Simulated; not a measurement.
# Cs2P2O8H4, PBE: a self-consistent calculation at fixed positions

Program: an electronic-structure code (development build), plane waves with its own PAW datasets. The cell is a known structure type with other elements put in, then strained and with its atoms displaced. It was generated, and needn't be a real material.

## Input

Lengths are in Å, energies in eV and positions fractional. Keys for the starting density, mixing and convergence are left out.

```yaml
crystal:
  lattice:
    - [-0.026331, 5.413145, 3.579021]
    - [0.030316, -5.421645, 3.591883]
    - [5.46684, -0.024317, -3.582411]
  atoms:
    - { symbol: Cs, position: [0.511993, 0.512903, 0.001265] }
    - { symbol: Cs, position: [0.262766, 0.76309, 0.499217] }
    - { symbol: P, position: [0.003723, 0.002455, 0.000191] }
    - { symbol: P, position: [0.749277, 0.247258, 0.50138] }
    - { symbol: O, position: [0.283157, 0.207373, 0.232519] }
    - { symbol: O, position: [0.985862, 0.054992, 0.773613] }
    - { symbol: O, position: [0.802597, 0.234821, 0.270685] }
    - { symbol: O, position: [0.967502, 0.536121, 0.737611] }
    - { symbol: O, position: [0.952057, 0.721589, 0.9294] }
    - { symbol: O, position: [0.793445, 0.022542, 0.066281] }
    - { symbol: O, position: [0.772533, 0.044549, 0.56908] }
    - { symbol: O, position: [0.47746, 0.209823, 0.431807] }
    - { symbol: H, position: [0.285155, 0.355393, 0.373185] }
    - { symbol: H, position: [0.986608, 0.907106, 0.629154] }
    - { symbol: H, position: [0.655418, 0.229874, 0.124098] }
    - { symbol: H, position: [0.107939, 0.537047, 0.878561] }
kpoints:
  mp_grid: { grid: [4, 4, 4], shift: [0.5, 0.5, 0.5] }
magnetization:
  spin_polarized: false
scf:
  occupations: { method: fermi_dirac, width: 0.0107 }
  lower_state_search: "off"
hamiltonian:
  pseudopotentials: { kind: paw }
  xc: pbe
basis:
  ecutwfc: 420
```

## Result

- Free energy: -17437.4507 eV per cell, -1089.8407 eV per atom (its zero depends on the PAW datasets)
- Energy extrapolated to zero smearing: -17437.4502 eV per cell
- Valence electrons: 80
- k-points at the start of the run: 32
- Spin: not polarised

Electrons near each atom are the smooth valence density's integral over a sphere (radii in Å: Cs 1.40, P 1.39, O 0.95, H 0.66). The spheres may overlap, only waves up to 11 Å⁻¹ are summed, and the values aren't ionic charges.

| Atom | Electrons |
|---|---|
| Cs 1 | 6.72 |
| Cs 2 | 6.72 |
| P 3 | 8.71 |
| P 4 | 8.64 |
| O 5 | 6.02 |
| O 6 | 5.97 |
| O 7 | 5.95 |
| O 8 | 5.97 |
| O 9 | 5.92 |
| O 10 | 5.90 |
| O 11 | 5.95 |
| O 12 | 5.98 |
| H 13 | 0.76 |
| H 14 | 0.73 |
| H 15 | 0.77 |
| H 16 | 0.83 |

Long-wave Fourier components of the smooth valence density, as its integral over the cell times exp(-iG·r), in electrons:

| h k l | d, Å | Re | Im |
|---|---|---|---|
| 0 0 1 | 5.469 | 0.31 | 0.12 |
| 1 -1 0 | 5.417 | -0.10 | -0.21 |
| 0 1 0 | 5.266 | 10.5 | -11.2 |
| 1 0 -1 | 5.253 | 10.8 | -11.3 |
| 0 1 -1 | 5.236 | 11.1 | 10.7 |
| 1 0 0 | 5.232 | 11.1 | 10.4 |
| 1 -1 -1 | 3.869 | 17.3 | 0.07 |
| 1 -1 1 | 3.829 | 16.7 | 0.01 |
| 1 1 -1 | 3.585 | -0.08 | -0.10 |
| 0 1 1 | 3.123 | -15.3 | 4.74 |
| 1 0 -2 | 3.119 | -15.3 | 4.25 |
| 1 0 1 | 3.105 | 5.08 | 15.4 |
| 1 -2 0 | 3.105 | 4.12 | 13.1 |
| 0 1 -2 | 3.104 | 4.59 | 15.3 |

This state isn't known to be the ground state.
